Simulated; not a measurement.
# Se4Al2Zn, PBE: a self-consistent calculation at fixed positions

Program: an electronic-structure code (development build), plane waves with its own PAW datasets. The cell is a crystal's, with a point defect. It was generated, and needn't be a real material.

## Input

Lengths are in Å, energies in eV and positions fractional. Keys for the starting density, mixing and convergence are left out.

```yaml
crystal:
  lattice:
    - [0.027446, 5.499749, 0.025052]
    - [5.616179, 0.027446, -0.006658]
    - [2.828406, 2.738787, -5.534356]
  atoms:
    - { symbol: Se, position: [0.04789, 0.018999, 0.005041] }
    - { symbol: Al, position: [0.747679, 0.248711, 0.534828] }
    - { symbol: Se, position: [0.421925, 0.38158, 0.752576] }
    - { symbol: Zn, position: [0.557353, 0.089383, 0.290254] }
    - { symbol: Se, position: [0.888569, 0.883094, 0.732255] }
    - { symbol: Se, position: [0.094758, 0.631045, 0.252632] }
    - { symbol: Al, position: [0.503795, 0.503404, 0.985594] }
kpoints:
  mp_grid: { grid: [4, 4, 3], shift: [0.0, 0.0, 0.0] }
magnetization:
  spin_polarized: false
scf:
  occupations: { method: methfessel_paxton, width: 0.0195 }
  lower_state_search: "off"
hamiltonian:
  pseudopotentials: { kind: paw }
  xc: pbe
basis:
  ecutwfc: 420
```

## Result

- Free energy: -26268.7931 eV per cell, -3752.6847 eV per atom (its zero depends on the PAW datasets)
- Energy extrapolated to zero smearing: -26268.7931 eV per cell
- Valence electrons: 82
- k-points at the start of the run: 26
- Spin: not polarised

Electrons near each atom are the smooth valence density's integral over a sphere (radii in Å: Se 1.40, Al 1.40, Zn 1.40). The spheres may overlap, only waves up to 11 Å⁻¹ are summed, and the values aren't ionic charges.

| Atom | Electrons |
|---|---|
| Se 1 | 15.19 |
| Al 2 | 2.54 |
| Se 3 | 15.44 |
| Zn 4 | 11.03 |
| Se 5 | 15.12 |
| Se 6 | 15.23 |
| Al 7 | 2.35 |

Long-wave Fourier components of the smooth valence density, as its integral over the cell times exp(-iG·r), in electrons:

| h k l | d, Å | Re | Im |
|---|---|---|---|
| 0 0 1 | 5.543 | 9.75 | 3.87 |
| 0 1 1 | 5.015 | 13.6 | 0.30 |
| 0 1 0 | 5.005 | 11.5 | 1.21 |
| 1 0 0 | 4.944 | 11.4 | -3.98 |
| 1 0 1 | 4.909 | 5.33 | -11.6 |
| 1 1 1 | 3.949 | 8.11 | 4.76 |
| 1 -1 0 | 3.910 | 15.4 | -10.6 |
| 1 1 0 | 3.224 | 10.0 | 35.9 |
| 1 1 2 | 3.209 | 10.5 | -47.1 |
| 1 -1 -1 | 3.207 | 14.6 | -42.7 |
| 1 -1 1 | 3.183 | 12.3 | 39.4 |
| 0 1 2 | 3.091 | 15.3 | -5.18 |
| 0 1 -1 | 3.084 | 4.00 | -1.05 |
| 1 0 -1 | 3.080 | 16.1 | -2.07 |

This state isn't known to be the ground state.
